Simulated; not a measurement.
# Hg2La, r2SCAN: a self-consistent calculation at fixed positions

Program: an electronic-structure code (development build), plane waves with its own PAW datasets. The cell is a known structure type with other elements put in, then strained and with its atoms displaced. It was generated, and needn't be a real material.

## Input

Lengths are in Å, energies in eV and positions fractional. Keys for the starting density, mixing and convergence are left out.

```yaml
crystal:
  lattice:
    - [2.370462, 4.343521, -0.078594]
    - [-2.483028, 4.408511, 0.006477]
    - [-0.055016, -0.026927, 3.321797]
  atoms:
    - { symbol: Hg, position: [0.278603, 0.379438, 0.551493] }
    - { symbol: Hg, position: [0.667392, 0.669229, 0.428916] }
    - { symbol: La, position: [0.01998, 0.041905, 0.020229] }
kpoints:
  mp_grid: { grid: [4, 4, 5], shift: [0.0, 0.5, 0.5] }
magnetization:
  spin_polarized: false
scf:
  occupations: { method: fermi_dirac }
  lower_state_search: "off"
hamiltonian:
  pseudopotentials: { kind: paw }
  xc: r2scan
basis:
  ecutwfc: 500
```

## Result

- Free energy: -33921.2125 eV per cell, -11307.0708 eV per atom (its zero depends on the PAW datasets)
- Energy extrapolated to zero smearing: -33921.1726 eV per cell
- Valence electrons: 51
- k-points at the start of the run: 40
- Spin: not polarised

Electrons near each atom are the smooth valence density's integral over a sphere (radii in Å: Hg 1.40, La 1.40). The spheres may overlap, only waves up to 11 Å⁻¹ are summed, and the values aren't ionic charges.

| Atom | Electrons |
|---|---|
| Hg 1 | 18.80 |
| Hg 2 | 18.82 |
| La 3 | 8.33 |

Long-wave Fourier components of the smooth valence density, as its integral over the cell times exp(-iG·r), in electrons:

| h k l | d, Å | Re | Im |
|---|---|---|---|
| 1 1 0 | 4.374 | -10.8 | -2.80 |
| 0 1 0 | 4.291 | -12.8 | 1.25 |
| 1 0 0 | 4.195 | -4.30 | -2.61 |
| 0 0 1 | 3.320 | -20.5 | -2.15 |
| 1 1 -1 | 2.667 | 21.2 | -1.59 |
| 0 1 1 | 2.654 | 22.1 | -2.93 |
| 1 0 -1 | 2.653 | 2.27 | -0.07 |
| 1 1 1 | 2.623 | 6.44 | -1.18 |
| 0 1 -1 | 2.598 | 8.70 | -1.66 |
| 1 0 1 | 2.557 | 16.8 | 2.62 |
| 1 2 0 | 2.529 | 23.1 | -4.55 |
| 2 1 0 | 2.470 | 22.1 | 2.43 |
| 1 -1 0 | 2.425 | 20.7 | 6.43 |
| 2 2 0 | 2.187 | -6.25 | -1.66 |

This state isn't known to be the ground state.
